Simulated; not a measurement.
# InBaAg2Se4, r2SCAN: a self-consistent calculation at fixed positions

Program: an electronic-structure code (development build), plane waves with its own PAW datasets. The cell is a known structure type with other elements put in, then strained and with its atoms displaced. It was generated, and needn't be a real material.

## Input

Lengths are in Å, energies in eV and positions fractional. Keys for the starting density, mixing and convergence are left out.

```yaml
crystal:
  lattice:
    - [-3.511381, 3.603733, 4.543527]
    - [3.470685, -3.496908, 4.414714]
    - [3.570382, 3.554245, -4.449517]
  atoms:
    - { symbol: In, position: [0.524108, 0.500668, 0.035077] }
    - { symbol: Ba, position: [0.011512, 0.062262, 0.031403] }
    - { symbol: Ag, position: [0.726019, 0.222243, 0.514119] }
    - { symbol: Ag, position: [0.310499, 0.808462, 0.511095] }
    - { symbol: Se, position: [0.822069, 0.836629, 0.364714] }
    - { symbol: Se, position: [0.479929, 0.472866, 0.630551] }
    - { symbol: Se, position: [0.157655, 0.538262, 0.987963] }
    - { symbol: Se, position: [0.511876, 0.131763, 0.977743] }
kpoints:
  mp_grid: { grid: [3, 3, 4], shift: [0.0, 0.0, 0.5] }
magnetization:
  spin_polarized: false
scf:
  occupations: { method: fermi_dirac }
  lower_state_search: "off"
hamiltonian:
  pseudopotentials: { kind: paw }
  xc: r2scan
basis:
  ecutwfc: 500
```

## Result

- Free energy: -48701.3359 eV per cell, -6087.6670 eV per atom (its zero depends on the PAW datasets)
- Energy extrapolated to zero smearing: -48701.2732 eV per cell
- Valence electrons: 125
- k-points at the start of the run: 18
- Spin: not polarised

Electrons near each atom are the smooth valence density's integral over a sphere (radii in Å: In 1.40, Ba 1.40, Ag 1.40, Se 1.40). The spheres may overlap, only waves up to 11 Å⁻¹ are summed, and the values aren't ionic charges.

| Atom | Electrons |
|---|---|
| In 1 | 12.11 |
| Ba 2 | 7.29 |
| Ag 3 | 17.98 |
| Ag 4 | 17.96 |
| Se 5 | 15.34 |
| Se 6 | 15.09 |
| Se 7 | 15.12 |
| Se 8 | 15.30 |

Long-wave Fourier components of the smooth valence density, as its integral over the cell times exp(-iG·r), in electrons:

| h k l | d, Å | Re | Im |
|---|---|---|---|
| 1 0 0 | 5.660 | -26.8 | 2.27 |
| 1 0 -1 | 5.561 | -7.23 | -1.87 |
| 0 1 -1 | 5.523 | -24.6 | -1.33 |
| 0 1 0 | 5.509 | -6.33 | -0.73 |
| 0 0 1 | 5.061 | -7.04 | 1.78 |
| 1 -1 0 | 4.977 | -8.72 | 1.68 |
| 1 1 -1 | 4.478 | -30.8 | 2.16 |
| 1 -1 1 | 3.578 | 8.44 | -7.72 |
| 1 -1 -1 | 3.520 | 4.85 | 6.29 |
| 1 1 0 | 3.372 | 28.3 | 25.6 |
| 2 0 -1 | 3.370 | 33.4 | -39.6 |
| 1 1 -2 | 3.336 | 34.6 | 39.0 |
| 0 2 -1 | 3.289 | 32.4 | -41.9 |
| 1 0 1 | 3.040 | 11.0 | -26.0 |

This state isn't known to be the ground state.
